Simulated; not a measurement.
# CoBr2, PBE: a self-consistent calculation at fixed positions

Program: an electronic-structure code (development build), plane waves with its own PAW datasets. The cell is a known structure type with other elements put in, at an estimated volume. It was generated, and needn't be a real material.

## Input

Lengths are in Å, energies in eV and positions fractional. Keys for the starting density, mixing and convergence are left out.

```yaml
crystal:
  lattice:
    - [1.057951, -3.52299, 0.0]
    - [0.0, 1.920342, -3.137362]
    - [6.394771, 0.0, 0.0]
  atoms:
    - { symbol: Co, position: [0.0, 0.0, 0.0] }
    - { symbol: Br, position: [0.5, 0.75, 0.75] }
    - { symbol: Br, position: [0.5, 0.25, 0.25] }
kpoints:
  mp_grid: { grid: [6, 6, 3], shift: [0.5, 0.0, 0.5] }
magnetization:
  spin_polarized: false
scf:
  occupations: { method: cold, width: 0.0147 }
  lower_state_search: "off"
hamiltonian:
  pseudopotentials: { kind: paw }
  xc: pbe
basis:
  ecutwfc: 420
```

## Result

- Free energy: -10692.6514 eV per cell, -3564.2171 eV per atom (its zero depends on the PAW datasets)
- Energy extrapolated to zero smearing: -10692.6514 eV per cell
- Valence electrons: 31
- k-points at the start of the run: 33
- Spin: not polarised

Electrons near each atom are the smooth valence density's integral over a sphere (radii in Å: Co 1.39, Br 1.40). The spheres may overlap, only waves up to 11 Å⁻¹ are summed, and the values aren't ionic charges.

| Atom | Electrons |
|---|---|
| Co 1 | 16.24 |
| Br 2 | 6.00 |
| Br 3 | 6.00 |

Long-wave Fourier components of the smooth valence density, as the integral over the cell of the density times exp(-iG·r), in electrons:

| h k l | d, Å | Re | Im |
|---|---|---|---|
| 0 0 1 | 6.032 | 15.5 | 0.00 |
| 1 0 1 | 3.137 | 12.8 | 0.00 |
| 1 -1 0 | 3.137 | 12.8 | 0.00 |
| 0 1 0 | 3.137 | 12.8 | 0.00 |
| 0 0 2 | 3.016 | 6.91 | 0.00 |
| 1 0 0 | 3.005 | 6.90 | 0.00 |
| 0 1 1 | 3.005 | 6.90 | 0.00 |
| 1 -1 1 | 3.005 | 6.90 | 0.00 |
| 1 -1 -1 | 2.605 | 15.7 | 0.00 |
| 0 1 -1 | 2.605 | 15.7 | 0.00 |
| 1 0 2 | 2.605 | 15.7 | 0.00 |
| 1 0 -1 | 2.391 | 11.0 | 0.00 |
| 0 1 2 | 2.391 | 11.0 | 0.00 |
| 1 -1 2 | 2.391 | 11.0 | 0.00 |

This state isn't known to be the ground state. Spin polarisation was switched off, and a magnetic state may lie much lower.
